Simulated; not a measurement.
# F12V2Hf2, PBE +U: a self-consistent calculation at fixed positions

Program: an electronic-structure code (development build), plane waves with its own PAW datasets. The cell matches entry 1532184 of the Crystallography Open Database, at 0.970 times its volume per atom.

## Input

Lengths are in Å, energies in eV and positions fractional. Keys for the starting density, mixing and convergence are left out.

```yaml
crystal:
  lattice:
    - [3.98090423, 3.98090423, 7.96180846]
    - [-3.98090423, 3.98090423, 0.0]
    - [3.98090423, 3.98090423, 0.0]
  atoms:
    - { symbol: F, position: [0.24491, 0.0, 0.75509] }
    - { symbol: F, position: [0.74491, 0.5, 0.75509] }
    - { symbol: F, position: [0.25509, 0.5, 0.24491] }
    - { symbol: F, position: [0.75509, 0.0, 0.24491] }
    - { symbol: F, position: [0.0, 0.75509, 0.24491] }
    - { symbol: F, position: [0.5, 0.25509, 0.24491] }
    - { symbol: F, position: [0.0, 0.24491, 0.75509] }
    - { symbol: F, position: [0.5, 0.74491, 0.75509] }
    - { symbol: F, position: [0.0, 0.24491, 0.24491] }
    - { symbol: F, position: [0.5, 0.74491, 0.24491] }
    - { symbol: F, position: [0.0, 0.75509, 0.75509] }
    - { symbol: F, position: [0.5, 0.25509, 0.75509] }
    - { symbol: V, position: [0.0, 0.5, 0.5], spin: 2.0 }
    - { symbol: V, position: [0.5, 0.0, 0.5], spin: -2.0 }
    - { symbol: Hf, position: [0.0, 0.0, 0.0] }
    - { symbol: Hf, position: [0.5, 0.5, 0.0] }
kpoints:
  mp_grid: { grid: [3, 3, 4], shift: [0.5, 0.0, 0.0] }
magnetization:
  spin_polarized: true
scf:
  occupations: { method: cold, width: 0.2364 }
hamiltonian:
  pseudopotentials: { kind: paw }
  xc: pbe
  hubbard:
    projectors: all-electron-ortho-atomic
    sites: [{ species: V, l: d, u_eff: 2.17 }]
basis:
  ecutwfc: 420
```

## Result

- Free energy: -46985.5344 eV per cell, -2936.5959 eV per atom (its zero depends on the PAW datasets)
- Energy extrapolated to zero smearing: -46985.5344 eV per cell
- Valence electrons: 162
- k-points at the start of the run: 14
- Spin: collinear
- Total spin moment of the cell: about 0.0 μB

Electrons near each atom are the smooth valence density's integral over a sphere (radii in Å: F 0.96, V 1.40, Hf 1.40). The spheres may overlap, only waves up to 11 Å⁻¹ are summed, and the values aren't ionic charges. The spin moments are the program's own, from other spheres that don't overlap.

| Atom | Electrons | Spin moment, μB |
|---|---|---|
| F 1 | 6.80 | -0.01 |
| F 2 | 6.80 | 0.01 |
| F 3 | 6.80 | 0.01 |
| F 4 | 6.80 | -0.01 |
| F 5 | 6.80 | 0.01 |
| F 6 | 6.80 | -0.01 |
| F 7 | 6.80 | 0.01 |
| F 8 | 6.80 | -0.01 |
| F 9 | 6.80 | 0.01 |
| F 10 | 6.80 | -0.01 |
| F 11 | 6.80 | 0.01 |
| F 12 | 6.80 | -0.01 |
| V 13 | 12.44 | 2.20 |
| V 14 | 12.44 | -2.20 |
| Hf 15 | 24.92 | 0.01 |
| Hf 16 | 24.92 | -0.01 |

Long-wave Fourier components of the smooth valence density, as its integral over the cell times exp(-iG·r), in electrons:

| h k l | d, Å | Re | Im |
|---|---|---|---|
| 0 0 1 | 4.597 | 24.0 | 0.00 |
| 1 1 0 | 4.597 | 24.0 | 0.00 |
| 1 -1 0 | 4.597 | 24.0 | 0.00 |
| 2 0 1 | 4.597 | 24.0 | 0.00 |
| 1 1 1 | 3.981 | 84.1 | 0.00 |
| 1 -1 1 | 3.981 | 84.1 | 0.00 |
| 2 0 0 | 3.981 | 84.1 | 0.00 |
| 3 1 1 | 2.815 | 28.1 | 0.00 |
| 3 -1 1 | 2.815 | 28.1 | 0.00 |
| 0 2 0 | 2.815 | 28.1 | 0.00 |
| 1 1 -1 | 2.815 | 28.1 | 0.00 |
| 1 -1 -1 | 2.815 | 28.1 | 0.00 |
| 2 0 2 | 2.815 | 28.1 | 0.00 |
| 0 2 1 | 2.401 | 14.7 | 0.00 |

This state isn't known to be the ground state.
